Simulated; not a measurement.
# Co2O2, PBE +U: a self-consistent calculation at fixed positions

Program: an electronic-structure code (development build), plane waves with its own PAW datasets. The cell is a known structure type with other elements put in, at an estimated volume. It was generated, and needn't be a real material.

## Input

Lengths are in Å, energies in eV and positions fractional. Keys for the starting density, mixing and convergence are left out.

```yaml
crystal:
  lattice:
    - [4.34284318, 2.17142159, 2.17142159]
    - [2.17142159, 4.34284318, 2.17142159]
    - [2.17142159, 2.17142159, 4.34284318]
  atoms:
    - { symbol: Co, position: [0.0, 0.0, 0.0], spin: 3.0 }
    - { symbol: Co, position: [0.5, 0.5, 0.5], spin: -3.0 }
    - { symbol: O, position: [0.25, 0.25, 0.25] }
    - { symbol: O, position: [0.75, 0.75, 0.75] }
kpoints:
  mp_grid: { grid: [7, 7, 7], shift: [0.0, 0.0, 0.0] }
magnetization:
  spin_polarized: true
scf:
  occupations: { method: fermi_dirac, width: 0.014 }
hamiltonian:
  pseudopotentials: { kind: paw }
  xc: pbe
  hubbard:
    projectors: all-electron-ortho-atomic
    sites: [{ species: Co, l: d, u_eff: 4.05 }]
basis:
  ecutwfc: 420
```

## Result

- Free energy: -11382.7637 eV per cell, -2845.6909 eV per atom (its zero depends on the PAW datasets)
- Energy extrapolated to zero smearing: -11382.7637 eV per cell
- Valence electrons: 46
- k-points at the start of the run: 44
- Spin: collinear
- Total spin moment of the cell: about 0.0 μB

Electrons near each atom are the smooth valence density's integral over a sphere (radii in Å: Co 1.39, O 0.95). The spheres may overlap, only waves up to 11 Å⁻¹ are summed, and the values aren't ionic charges. The spin moments are the program's own, from other spheres that don't overlap.

| Atom | Electrons | Spin moment, μB |
|---|---|---|
| Co 1 | 16.27 | 2.58 |
| Co 2 | 16.27 | -2.58 |
| O 3 | 5.73 | 0.00 |
| O 4 | 5.73 | 0.00 |

Long-wave Fourier components of the smooth valence density, as its integral over the cell times exp(-iG·r), in electrons:

| h k l | d, Å | Re | Im |
|---|---|---|---|
| 0 1 1 | 2.507 | 14.7 | 0.00 |
| 1 0 1 | 2.507 | 14.7 | 0.00 |
| 1 1 0 | 2.507 | 14.7 | 0.00 |
| 2 2 2 | 2.507 | 14.8 | 0.00 |
| 1 1 2 | 2.171 | 27.1 | 0.00 |
| 1 2 1 | 2.171 | 27.1 | 0.00 |
| 2 1 1 | 2.171 | 27.1 | 0.00 |
| 0 1 -1 | 1.535 | 18.3 | 0.00 |
| 2 3 3 | 1.535 | 18.6 | 0.00 |
| 1 0 -1 | 1.535 | 18.3 | 0.00 |
| 1 -1 0 | 1.535 | 18.3 | 0.00 |
| 3 2 3 | 1.535 | 18.6 | 0.00 |
| 3 3 2 | 1.535 | 18.6 | 0.00 |
| 0 0 2 | 1.309 | 9.12 | 0.00 |

This state isn't known to be the ground state.
